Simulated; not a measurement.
# Ba2Cu3Br2O4, PBE: a self-consistent calculation at fixed positions

Program: an electronic-structure code (development build), plane waves with its own PAW datasets. The cell matches entry 2002310 of the Crystallography Open Database, at 1.001 times its volume per atom.

## Input

Lengths are in Å, energies in eV and positions fractional. Keys for the starting density, mixing and convergence are left out.

```yaml
crystal:
  lattice:
    - [-2.77099896, 2.77099896, 7.28212526]
    - [2.77099896, -2.77099896, 7.28212526]
    - [2.77099896, 2.77099896, -7.28212526]
  atoms:
    - { symbol: Ba, position: [0.365, 0.365, 0.0] }
    - { symbol: Ba, position: [0.635, 0.635, 0.0] }
    - { symbol: Cu, position: [0.5, 0.0, 0.5] }
    - { symbol: Cu, position: [0.0, 0.5, 0.5] }
    - { symbol: Cu, position: [0.0, 0.0, 0.0] }
    - { symbol: Br, position: [0.75, 0.25, 0.5] }
    - { symbol: Br, position: [0.25, 0.75, 0.5] }
    - { symbol: O, position: [0.25, 0.25, 0.5] }
    - { symbol: O, position: [0.25, 0.75, 0.0] }
    - { symbol: O, position: [0.75, 0.75, 0.5] }
    - { symbol: O, position: [0.75, 0.25, 0.0] }
kpoints:
  mp_grid: { grid: [4, 4, 5], shift: [0.0, 0.0, 0.5] }
magnetization:
  spin_polarized: true
scf:
  occupations: { method: cold, width: 0.0361 }
hamiltonian:
  pseudopotentials: { kind: paw }
  xc: pbe
basis:
  ecutwfc: 420
```

## Result

- Free energy: -39616.5852 eV per cell, -3601.5077 eV per atom (its zero depends on the PAW datasets)
- Energy extrapolated to zero smearing: -39616.5856 eV per cell
- Valence electrons: 115
- k-points at the start of the run: 27
- Spin: collinear
- Total spin moment of the cell: about 0.8 μB

Electrons near each atom are the smooth valence density's integral over a sphere (radii in Å: Ba 1.40, Cu 1.40, Br 1.40, O 0.95). The spheres may overlap, only waves up to 11 Å⁻¹ are summed, and the values aren't ionic charges. The spin moments are the program's own, from other spheres that don't overlap.

| Atom | Electrons | Spin moment, μB |
|---|---|---|
| Ba 1 | 7.38 | 0.01 |
| Ba 2 | 7.38 | 0.01 |
| Cu 3 | 19.02 | 0.03 |
| Cu 4 | 19.02 | 0.03 |
| Cu 5 | 19.01 | 0.45 |
| Br 6 | 6.18 | 0.00 |
| Br 7 | 6.18 | 0.00 |
| O 8 | 5.64 | 0.07 |
| O 9 | 5.64 | 0.07 |
| O 10 | 5.64 | 0.07 |
| O 11 | 5.64 | 0.07 |

Long-wave Fourier components of the smooth valence density, as its integral over the cell times exp(-iG·r), in electrons:

| h k l | d, Å | Re | Im |
|---|---|---|---|
| 1 1 -1 | 7.282 | 62.8 | 0.00 |
| 0 1 0 | 5.180 | 8.28 | 0.00 |
| 0 1 -1 | 5.180 | 8.28 | 0.00 |
| 1 0 0 | 5.180 | 8.28 | 0.00 |
| 1 0 -1 | 5.180 | 8.28 | 0.00 |
| 0 0 1 | 3.919 | -14.3 | 0.00 |
| 1 -1 0 | 3.919 | -14.3 | 0.00 |
| 1 2 -2 | 3.652 | 23.3 | 0.00 |
| 1 2 -1 | 3.652 | 23.3 | 0.00 |
| 2 1 -2 | 3.652 | 23.3 | 0.00 |
| 2 1 -1 | 3.652 | 23.3 | 0.00 |
| 2 2 -2 | 3.641 | 65.4 | 0.00 |
| 0 2 -1 | 3.451 | -9.09 | 0.00 |
| 1 1 0 | 3.451 | -9.10 | 0.00 |

This state isn't known to be the ground state.
